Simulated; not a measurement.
# N2Br2H8, r2SCAN: a self-consistent calculation at fixed positions

Program: an electronic-structure code (development build), plane waves with its own PAW datasets. The cell is strained, with displaced atoms. It was generated, and needn't be a real material.

## Input

Lengths are in Å, energies in eV and positions fractional. Keys for the starting density, mixing and convergence are left out.

```yaml
crystal:
  lattice:
    - [5.901443, 6.2e-05, 0.000123]
    - [6.2e-05, 5.901813, -0.000631]
    - [8.8e-05, -0.000448, 4.19032]
  atoms:
    - { symbol: "N", position: [0.993962, 0.983928, 0.999556] }
    - { symbol: "N", position: [0.500919, 0.499627, 0.965323] }
    - { symbol: Br, position: [0.017129, 0.504814, 0.478035] }
    - { symbol: Br, position: [0.503113, 0.008159, 0.535495] }
    - { symbol: H, position: [0.000523, 0.152252, 0.177295] }
    - { symbol: H, position: [0.340904, 0.513317, 0.118972] }
    - { symbol: H, position: [0.019924, 0.84401, 0.174555] }
    - { symbol: H, position: [0.656976, 0.503888, 0.149663] }
    - { symbol: H, position: [0.493221, 0.360953, 0.853107] }
    - { symbol: H, position: [0.847934, 0.992373, 0.877018] }
    - { symbol: H, position: [0.48917, 0.629301, 0.890473] }
    - { symbol: H, position: [0.154708, 0.992259, 0.842884] }
kpoints:
  mp_grid: { grid: [3, 3, 4], shift: [0.5, 0.5, 0.0] }
magnetization:
  spin_polarized: false
scf:
  occupations: { method: fermi_dirac }
  lower_state_search: "off"
hamiltonian:
  pseudopotentials: { kind: paw }
  xc: r2scan
basis:
  ecutwfc: 500
```

## Result

- Free energy: -6486.5945 eV per cell, -540.5495 eV per atom (its zero depends on the PAW datasets)
- Energy extrapolated to zero smearing: -6486.5945 eV per cell
- Valence electrons: 32
- k-points at the start of the run: 19
- Spin: not polarised

Electrons near each atom are the smooth valence density's integral over a sphere (radii in Å: N 1.02, Br 1.40, H 0.66). The spheres may overlap, only waves up to 11 Å⁻¹ are summed, and the values aren't ionic charges.

| Atom | Electrons |
|---|---|
| N 1 | 5.34 |
| N 2 | 5.70 |
| Br 3 | 6.08 |
| Br 4 | 6.10 |
| H 5 | 0.62 |
| H 6 | 0.74 |
| H 7 | 0.78 |
| H 8 | 0.65 |
| H 9 | 1.08 |
| H 10 | 0.96 |
| H 11 | 1.39 |
| H 12 | 0.72 |

Long-wave Fourier components of the smooth valence density, as its integral over the cell times exp(-iG·r), in electrons:

| h k l | d, Å | Re | Im |
|---|---|---|---|
| 0 1 0 | 5.902 | -0.14 | 0.46 |
| 1 0 0 | 5.901 | -0.04 | -0.51 |
| 0 0 1 | 4.190 | 2.42 | 1.09 |
| 1 1 0 | 4.173 | 2.36 | 1.54 |
| 1 -1 0 | 4.173 | 2.18 | -0.10 |
| 0 1 -1 | 3.417 | -0.32 | -0.49 |
| 1 0 1 | 3.417 | -0.20 | -2.59 |
| 1 0 -1 | 3.417 | -0.23 | 3.39 |
| 0 1 1 | 3.416 | -0.07 | 1.67 |
| 1 -1 1 | 2.957 | 13.9 | 0.41 |
| 1 1 -1 | 2.957 | 13.9 | -0.51 |
| 1 1 1 | 2.957 | 13.6 | 0.45 |
| 1 -1 -1 | 2.957 | 13.6 | -0.75 |
| 0 2 0 | 2.951 | 13.9 | 0.19 |

This state isn't known to be the ground state.
